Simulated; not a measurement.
# Ge2LuMn2, PBE with spin-orbit coupling: a self-consistent calculation at fixed positions

Program: an electronic-structure code (development build), plane waves with its own PAW datasets. The cell is a known structure type with other elements put in, then strained and with its atoms displaced. It was generated, and needn't be a real material.

## Input

Lengths are in Å, energies in eV and positions fractional. Keys for the starting density, mixing and convergence are left out.

```yaml
crystal:
  lattice:
    - [-0.010145, 4.275492, -0.110705]
    - [4.088546, -0.010145, -0.113071]
    - [2.171117, 2.26183, -5.192321]
  atoms:
    - { symbol: Ge, position: [0.356784, 0.370245, 0.248056] }
    - { symbol: Ge, position: [0.551084, 0.538092, 0.83422] }
    - { symbol: Lu, position: [0.033452, 0.017322, 0.986573] }
    - { symbol: Mn, position: [0.701735, 0.235057, 0.531453], spin: 4.5, spin_axis: [0.35795, 0.3729, -0.85605] }
    - { symbol: Mn, position: [0.262585, 0.740202, 0.556696], spin: 4.5, spin_axis: [0.35795, 0.3729, -0.85605] }
kpoints:
  mp_grid: { grid: [5, 5, 4], shift: [0.5, 0.0, 0.5] }
magnetization:
  noncollinear: true
  spin_orbit: true
scf:
  occupations: { method: fermi_dirac }
hamiltonian:
  pseudopotentials: { kind: paw_fr }
  xc: pbe
basis:
  ecutwfc: 420
```

## Result

- Free energy: -31138.0210 eV per cell, -6227.6042 eV per atom (its zero depends on the PAW datasets)
- Energy extrapolated to zero smearing: -31137.9690 eV per cell
- Valence electrons: 83
- k-points at the start of the run: 100
- Spin: spinor wavefunctions
- Total spin moment of the cell: about (0.1, 0.8, -3.0) μB

Electrons near each atom are the smooth valence density's integral over a sphere (radii in Å: Ge 1.40, Lu 1.40, Mn 1.40). The spheres may overlap, only waves up to 11 Å⁻¹ are summed, and the values aren't ionic charges. The spin moments are the program's own, under a smooth weight round each atom that overlaps its neighbours', so an atom can show some of a neighbour's spin and they needn't add up to the total.

| Atom | Electrons | Spin moment (x, y, z), μB |
|---|---|---|
| Ge 1 | 13.42 | 0.00, 0.00, 0.02 |
| Ge 2 | 13.59 | 0.00, 0.00, 0.01 |
| Lu 3 | 22.89 | 0.00, -0.01, 0.03 |
| Mn 4 | 14.43 | -1.42, -1.25, -2.03 |
| Mn 5 | 14.44 | 1.54, 2.00, -0.91 |

Long-wave Fourier components of the smooth valence density, as its integral over the cell times exp(-iG·r), in electrons:

| h k l | d, Å | Re | Im |
|---|---|---|---|
| 0 0 1 | 5.070 | 2.56 | 7.28 |
| 1 0 1 | 4.011 | 8.79 | -4.10 |
| 1 0 0 | 3.866 | -2.76 | -9.77 |
| 0 1 1 | 3.861 | 1.49 | -0.51 |
| 0 1 0 | 3.720 | 1.48 | -7.38 |
| 1 -1 0 | 2.962 | 15.8 | -2.42 |
| 1 1 1 | 2.942 | 14.8 | 3.71 |
| 1 0 2 | 2.719 | 17.3 | 0.57 |
| 0 1 2 | 2.675 | 27.4 | -2.54 |
| 1 1 2 | 2.631 | 34.1 | -8.61 |
| 1 0 -1 | 2.586 | 21.8 | -0.66 |
| 1 -1 -1 | 2.561 | 36.0 | 3.68 |
| 1 -1 1 | 2.554 | 38.7 | -6.12 |
| 0 1 -1 | 2.538 | 19.9 | -0.25 |

This state isn't known to be the ground state.
